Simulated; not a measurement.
# Hg6Mo2N8, PBE +U: a self-consistent calculation at fixed positions

Program: an electronic-structure code (development build), plane waves with its own PAW datasets. The cell is a known structure type with other elements put in, at an estimated volume. It was generated, and needn't be a real material.

## Input

Lengths are in Å, energies in eV and positions fractional. Keys for the starting density, mixing and convergence are left out.

```yaml
crystal:
  lattice:
    - [7.385252, 0.0, 0.0]
    - [0.0, 6.397394, 0.0]
    - [0.0, 0.0, 5.989733]
  atoms:
    - { symbol: Hg, position: [0.2512, 0.8455, 0.6592] }
    - { symbol: Hg, position: [0.2488, 0.1545, 0.1592] }
    - { symbol: Hg, position: [0.7488, 0.8455, 0.6592] }
    - { symbol: Hg, position: [0.7512, 0.1545, 0.1592] }
    - { symbol: Hg, position: [0.0, 0.3205, 0.6775] }
    - { symbol: Hg, position: [0.5, 0.6795, 0.1775] }
    - { symbol: Mo, position: [0.0, 0.674, 0.16], spin: 2.0 }
    - { symbol: Mo, position: [0.5, 0.326, 0.66], spin: 2.0 }
    - { symbol: "N", position: [0.752, 0.842, 0.025] }
    - { symbol: "N", position: [0.748, 0.158, 0.525] }
    - { symbol: "N", position: [0.248, 0.842, 0.025] }
    - { symbol: "N", position: [0.252, 0.158, 0.525] }
    - { symbol: "N", position: [0.0, 0.295, 0.104] }
    - { symbol: "N", position: [0.5, 0.705, 0.604] }
    - { symbol: "N", position: [0.0, 0.68, 0.59] }
    - { symbol: "N", position: [0.5, 0.32, 0.09] }
kpoints:
  mp_grid: { grid: [3, 3, 3], shift: [0.5, 0.5, 0.5] }
magnetization:
  spin_polarized: true
scf:
  occupations: { method: fermi_dirac }
hamiltonian:
  pseudopotentials: { kind: paw }
  xc: pbe
  hubbard:
    sites: [{ species: Mo, l: d, u_eff: 2.55 }]
    projectors: all-electron-ortho-atomic
basis:
  ecutwfc: 420
```

## Result

- Free energy: -95835.4283 eV per cell, -5989.7143 eV per atom (its zero depends on the PAW datasets)
- Energy extrapolated to zero smearing: -95835.2915 eV per cell
- Valence electrons: 188
- k-points at the start of the run: 8
- Spin: collinear
- Total spin moment of the cell: about 0.7 μB

Electrons near each atom are the smooth valence density's integral over a sphere (radii in Å: Hg 1.40, Mo 1.40, N 1.02). The spheres may overlap, only waves up to 11 Å⁻¹ are summed, and the values aren't ionic charges. The spin moments are the program's own, from other spheres that don't overlap.

| Atom | Electrons | Spin moment, μB |
|---|---|---|
| Hg 1 | 18.84 | -0.12 |
| Hg 2 | 18.84 | -0.12 |
| Hg 3 | 18.84 | -0.12 |
| Hg 4 | 18.84 | -0.12 |
| Hg 5 | 18.51 | -0.04 |
| Hg 6 | 18.51 | -0.04 |
| Mo 7 | 12.08 | 1.82 |
| Mo 8 | 12.08 | 1.82 |
| N 9 | 4.65 | -0.44 |
| N 10 | 4.65 | -0.44 |
| N 11 | 4.65 | -0.44 |
| N 12 | 4.65 | -0.44 |
| N 13 | 4.65 | -0.48 |
| N 14 | 4.65 | -0.48 |
| N 15 | 4.57 | -0.49 |
| N 16 | 4.57 | -0.49 |

Long-wave Fourier components of the smooth valence density, as its integral over the cell times exp(-iG·r), in electrons:

| h k l | d, Å | Re | Im |
|---|---|---|---|
| 0 1 0 | 6.397 | 17.5 | 0.00 |
| 1 1 0 | 4.835 | 0.00 | -11.3 |
| 1 -1 0 | 4.835 | 0.00 | 11.3 |
| 1 0 1 | 4.652 | -2.95 | 10.3 |
| 1 0 -1 | 4.652 | -2.95 | -10.3 |
| 0 1 1 | 4.372 | -9.65 | -4.75 |
| 0 1 -1 | 4.372 | 9.65 | -4.75 |
| 1 1 1 | 3.762 | 2.30 | -4.78 |
| 1 1 -1 | 3.762 | 2.30 | 4.78 |
| 1 -1 1 | 3.762 | 2.30 | -4.78 |
| 1 -1 -1 | 3.762 | 2.30 | 4.78 |
| 2 0 0 | 3.693 | -10.5 | 0.00 |
| 0 2 0 | 3.199 | -61.2 | 0.00 |
| 2 1 0 | 3.198 | -61.1 | 0.00 |

This state isn't known to be the ground state.
